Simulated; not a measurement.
# In2P2O6H2, r2SCAN: a self-consistent calculation at fixed positions

Program: an electronic-structure code (development build), plane waves with its own PAW datasets. The cell is a known structure type with other elements put in, then strained and with its atoms displaced. It was generated, and needn't be a real material.

## Input

Lengths are in Å, energies in eV and positions fractional. Keys for the starting density, mixing and convergence are left out.

```yaml
crystal:
  lattice:
    - [4.666485, -0.064878, 4.085623]
    - [3.589108, -6.517443, 0.037698]
    - [2.376606, -0.012559, -4.052582]
  atoms:
    - { symbol: In, position: [0.76086, 0.278493, 0.816786] }
    - { symbol: In, position: [0.036408, 0.751384, 0.599191] }
    - { symbol: P, position: [0.354026, 0.274692, 0.251447] }
    - { symbol: P, position: [0.631744, 0.72189, 0.032478] }
    - { symbol: O, position: [0.609864, 0.15617, 0.182234] }
    - { symbol: O, position: [0.770347, 0.836012, 0.839288] }
    - { symbol: O, position: [0.160763, 0.433146, 0.982195] }
    - { symbol: O, position: [0.584433, 0.560881, 0.915825] }
    - { symbol: O, position: [0.407926, 0.393005, 0.486139] }
    - { symbol: O, position: [0.782013, 0.62975, 0.381217] }
    - { symbol: H, position: [0.270486, 0.131256, 0.389531] }
    - { symbol: H, position: [0.40109, 0.8538, 0.013347] }
kpoints:
  mp_grid: { grid: [4, 3, 4], shift: [0.5, 0.0, 0.0] }
magnetization:
  spin_polarized: false
scf:
  occupations: { method: fermi_dirac }
  lower_state_search: "off"
hamiltonian:
  pseudopotentials: { kind: paw }
  xc: r2scan
basis:
  ecutwfc: 500
```

## Result

- Free energy: -16186.0529 eV per cell, -1348.8377 eV per atom (its zero depends on the PAW datasets)
- Energy extrapolated to zero smearing: -16186.0078 eV per cell
- Valence electrons: 74
- k-points at the start of the run: 24
- Spin: not polarised

Electrons near each atom are the smooth valence density's integral over a sphere (radii in Å: In 1.40, P 1.39, O 0.95, H 0.66). The spheres may overlap, only waves up to 11 Å⁻¹ are summed, and the values aren't ionic charges.

| Atom | Electrons |
|---|---|
| In 1 | 11.21 |
| In 2 | 11.16 |
| P 3 | 8.26 |
| P 4 | 8.04 |
| O 5 | 5.77 |
| O 6 | 5.77 |
| O 7 | 5.98 |
| O 8 | 5.89 |
| O 9 | 5.79 |
| O 10 | 5.84 |
| H 11 | 0.75 |
| H 12 | 0.80 |

Long-wave Fourier components of the smooth valence density, as its integral over the cell times exp(-iG·r), in electrons:

| h k l | d, Å | Re | Im |
|---|---|---|---|
| 0 1 0 | 6.478 | -14.8 | 0.80 |
| 1 1 0 | 5.559 | -0.56 | 16.3 |
| 1 0 0 | 5.466 | -3.28 | 16.2 |
| 0 1 1 | 4.360 | -6.53 | -9.13 |
| 0 0 1 | 4.335 | 4.64 | 9.21 |
| 1 0 -1 | 4.064 | 0.17 | -1.24 |
| 1 2 0 | 3.560 | 1.56 | -6.99 |
| 1 -1 0 | 3.487 | 4.80 | -8.92 |
| 1 1 -1 | 3.452 | -0.97 | -19.7 |
| 1 -1 -1 | 3.432 | -2.91 | 18.8 |
| 1 1 1 | 3.385 | -0.73 | 1.44 |
| 0 2 0 | 3.239 | -15.7 | 2.81 |
| 0 2 1 | 3.167 | -6.58 | -5.77 |
| 0 1 -1 | 3.139 | 4.13 | -4.66 |

This state isn't known to be the ground state.
